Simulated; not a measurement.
# Pb2CoTeO6, a composed functional: a self-consistent calculation at fixed positions

Program: an electronic-structure code (development build), plane waves with its own PAW datasets. The cell is strained, with displaced atoms. It was generated, and needn't be a real material.

## Input

Lengths are in Å, energies in eV and positions fractional. Keys for the starting density, mixing and convergence are left out.

```yaml
crystal:
  lattice:
    - [-2.759697, 2.731633, 3.937115]
    - [2.768554, -2.789524, 3.984327]
    - [2.776793, 2.80662, -3.978062]
  atoms:
    - { symbol: Pb, position: [0.242191, 0.739606, 0.48456] }
    - { symbol: Pb, position: [0.76731, 0.228333, 0.514574] }
    - { symbol: Co, position: [0.985706, 0.98122, 0.957231] }
    - { symbol: Te, position: [0.502632, 0.490136, 0.997027] }
    - { symbol: O, position: [0.245559, 0.256528, 0.519848] }
    - { symbol: O, position: [0.266457, 0.741559, 0.019754] }
    - { symbol: O, position: [0.735885, 0.725722, 0.46488] }
    - { symbol: O, position: [0.744706, 0.273752, 0.999009] }
    - { symbol: O, position: [0.259967, 0.217701, 0.96324] }
    - { symbol: O, position: [0.714254, 0.737928, 0.983944] }
kpoints:
  mp_grid: { grid: [4, 4, 5], shift: [0.0, 0.5, 0.5] }
magnetization:
  spin_polarized: false
scf:
  occupations: { method: fermi_dirac }
  lower_state_search: "off"
hamiltonian:
  pseudopotentials: { kind: paw }
  xc: { exchange: b88, correlation: pbe }
basis:
  ecutwfc: 420
```

## Result

- Free energy: -39439.5519 eV per cell, -3943.9552 eV per atom (its zero depends on the PAW datasets)
- Energy extrapolated to zero smearing: -39439.4991 eV per cell
- Valence electrons: 97
- k-points at the start of the run: 40
- Spin: not polarised

Electrons near each atom are the smooth valence density's integral over a sphere (radii in Å: Pb 1.40, Co 1.39, Te 1.40, O 0.95). The spheres may overlap, only waves up to 11 Å⁻¹ are summed, and the values aren't ionic charges.

| Atom | Electrons |
|---|---|
| Pb 1 | 11.80 |
| Pb 2 | 11.81 |
| Co 3 | 16.74 |
| Te 4 | 16.04 |
| O 5 | 5.75 |
| O 6 | 5.75 |
| O 7 | 5.82 |
| O 8 | 5.84 |
| O 9 | 5.76 |
| O 10 | 5.76 |

Long-wave Fourier components of the smooth valence density, as its integral over the cell times exp(-iG·r), in electrons:

| h k l | d, Å | Re | Im |
|---|---|---|---|
| 0 1 -1 | 4.570 | -2.79 | -2.92 |
| 0 1 0 | 4.548 | 1.78 | 1.13 |
| 1 0 -1 | 4.538 | -1.07 | -1.98 |
| 1 0 0 | 4.508 | 1.56 | 1.30 |
| 1 1 -1 | 3.960 | 16.7 | -1.95 |
| 0 0 1 | 3.931 | 16.1 | 4.46 |
| 1 -1 0 | 3.906 | 16.7 | 0.44 |
| 1 1 -2 | 2.802 | 25.4 | -1.89 |
| 0 2 -1 | 2.798 | 25.7 | 3.07 |
| 1 1 0 | 2.778 | 25.7 | 0.29 |
| 1 -1 -1 | 2.773 | 24.8 | -8.25 |
| 1 -1 1 | 2.769 | 25.0 | 1.53 |
| 2 0 -1 | 2.765 | 26.0 | -1.65 |
| 1 2 -2 | 2.397 | 3.55 | -2.57 |

This state isn't known to be the ground state.
